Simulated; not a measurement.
# Zr2Cu4O6, PBE +U: a self-consistent calculation at fixed positions

Program: an electronic-structure code (development build), plane waves with its own PAW datasets. The cell is a known structure type with other elements put in, at an estimated volume. It was generated, and needn't be a real material.

## Input

Lengths are in Å, energies in eV and positions fractional. Keys for the starting density, mixing and convergence are left out.

```yaml
crystal:
  lattice:
    - [9.39563396, 0.0, 0.0]
    - [0.0, 3.92041167, 0.0]
    - [0.0, 0.0, 3.30993401]
  atoms:
    - { symbol: Zr, position: [0.25, 0.25, 0.3433] }
    - { symbol: Zr, position: [0.75, 0.75, 0.6567] }
    - { symbol: Cu, position: [0.084, 0.75, 0.8466] }
    - { symbol: Cu, position: [0.416, 0.75, 0.8466] }
    - { symbol: Cu, position: [0.584, 0.25, 0.1534] }
    - { symbol: Cu, position: [0.916, 0.25, 0.1534] }
    - { symbol: O, position: [0.079, 0.25, 0.871] }
    - { symbol: O, position: [0.421, 0.25, 0.871] }
    - { symbol: O, position: [0.579, 0.75, 0.129] }
    - { symbol: O, position: [0.921, 0.75, 0.129] }
    - { symbol: O, position: [0.25, 0.75, 0.585] }
    - { symbol: O, position: [0.75, 0.25, 0.415] }
kpoints:
  mp_grid: { grid: [2, 5, 5], shift: [0.5, 0.5, 0.5] }
magnetization:
  spin_polarized: false
scf:
  occupations: { method: fermi_dirac }
hamiltonian:
  pseudopotentials: { kind: paw }
  xc: pbe
  hubbard:
    projectors: all-electron-ortho-atomic
    sites: [{ species: Cu, l: d, u: 2.55, j: 0.55 }]
basis:
  ecutwfc: 420
```

## Result

- Free energy: -38269.7356 eV per cell, -3189.1446 eV per atom (its zero depends on the PAW datasets)
- Energy extrapolated to zero smearing: -38269.6702 eV per cell
- Valence electrons: 136
- k-points at the start of the run: 9
- Spin: not polarised

Electrons near each atom are the smooth valence density's integral over a sphere (radii in Å: Zr 1.40, Cu 1.40, O 0.95). The spheres may overlap, only waves up to 11 Å⁻¹ are summed, and the values aren't ionic charges.

| Atom | Electrons |
|---|---|
| Zr 1 | 10.19 |
| Zr 2 | 10.19 |
| Cu 3 | 19.94 |
| Cu 4 | 19.94 |
| Cu 5 | 19.94 |
| Cu 6 | 19.94 |
| O 7 | 5.80 |
| O 8 | 5.80 |
| O 9 | 5.80 |
| O 10 | 5.80 |
| O 11 | 5.89 |
| O 12 | 5.89 |

Eigenvalues of the Hubbard occupation matrices (for one spin):

- Cu 3 3d: 0.89 0.95 0.98 0.99 0.99
- Cu 4 3d: 0.89 0.95 0.98 0.99 0.99
- Cu 5 3d: 0.89 0.95 0.98 0.99 0.99
- Cu 6 3d: 0.89 0.95 0.98 0.99 0.99

Long-wave Fourier components of the smooth valence density, as its integral over the cell times exp(-iG·r), in electrons:

| h k l | d, Å | Re | Im |
|---|---|---|---|
| 2 0 0 | 4.698 | 17.0 | 0.00 |
| 1 1 0 | 3.618 | 17.8 | 0.00 |
| 1 -1 0 | 3.618 | -17.8 | 0.00 |
| 0 0 1 | 3.310 | 32.3 | 0.00 |
| 1 0 1 | 3.122 | 25.3 | 0.00 |
| 1 0 -1 | 3.122 | -25.3 | 0.00 |
| 2 0 1 | 2.706 | 34.7 | 0.00 |
| 2 0 -1 | 2.706 | 34.7 | 0.00 |
| 0 1 1 | 2.529 | -44.3 | 0.00 |
| 0 1 -1 | 2.529 | 44.3 | 0.00 |
| 3 1 0 | 2.447 | 38.7 | 0.00 |
| 3 -1 0 | 2.447 | -38.7 | 0.00 |
| 1 1 1 | 2.442 | 8.44 | 0.00 |
| 1 1 -1 | 2.442 | 8.44 | 0.00 |

This state isn't known to be the ground state.
